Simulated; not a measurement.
# HgF3, r2SCAN: a self-consistent calculation at fixed positions

Program: an electronic-structure code (development build), plane waves with its own PAW datasets. The cell is a crystal's, with a point defect. It was generated, and needn't be a real material.

## Input

Lengths are in Å, energies in eV and positions fractional. Keys for the starting density, mixing and convergence are left out.

```yaml
crystal:
  lattice:
    - [4.343509, 0.002986, 0.004557]
    - [0.002986, 4.38123, 0.006754]
    - [0.004557, 0.006754, 4.383289]
  atoms:
    - { symbol: Hg, position: [0.526805, 0.550731, 0.478552] }
    - { symbol: F, position: [0.017411, 0.508065, 0.556366] }
    - { symbol: F, position: [0.518981, 0.960247, 0.47063] }
    - { symbol: F, position: [0.540701, 0.456507, 0.976706] }
kpoints:
  mp_grid: { grid: [4, 4, 4], shift: [0.5, 0.5, 0.5] }
magnetization:
  spin_polarized: false
scf:
  occupations: { method: methfessel_paxton, width: 0.0658 }
  lower_state_search: "off"
hamiltonian:
  pseudopotentials: { kind: paw }
  xc: r2scan
basis:
  ecutwfc: 500
```

## Result

- Free energy: -16251.8924 eV per cell, -4062.9731 eV per atom (its zero depends on the PAW datasets)
- Energy extrapolated to zero smearing: -16251.8917 eV per cell
- Valence electrons: 41
- k-points at the start of the run: 32
- Spin: not polarised

Electrons near each atom are the smooth valence density's integral over a sphere (radii in Å: Hg 1.40, F 0.96). The spheres may overlap, only waves up to 11 Å⁻¹ are summed, and the values aren't ionic charges.

| Atom | Electrons |
|---|---|
| Hg 1 | 18.72 |
| F 2 | 6.63 |
| F 3 | 6.78 |
| F 4 | 6.63 |

Long-wave Fourier components of the smooth valence density, as its integral over the cell times exp(-iG·r), in electrons:

| h k l | d, Å | Re | Im |
|---|---|---|---|
| 0 0 1 | 4.383 | -21.0 | -0.10 |
| 0 1 0 | 4.381 | -20.9 | 4.99 |
| 1 0 0 | 4.343 | -21.2 | 4.22 |
| 0 1 1 | 3.103 | 7.44 | -9.13 |
| 0 1 -1 | 3.094 | 5.61 | -5.00 |
| 1 0 1 | 3.088 | 7.62 | 3.05 |
| 1 1 0 | 3.087 | 5.73 | -5.68 |
| 1 -1 0 | 3.083 | 6.57 | 1.44 |
| 1 0 -1 | 3.082 | 6.78 | -4.59 |
| 1 1 1 | 2.528 | 3.79 | 3.58 |
| 1 -1 -1 | 2.522 | 2.07 | -4.38 |
| 1 -1 1 | 2.521 | 3.67 | -7.67 |
| 1 1 -1 | 2.519 | 5.93 | 6.22 |
| 0 0 2 | 2.192 | 20.2 | 2.44 |

This state isn't known to be the ground state.
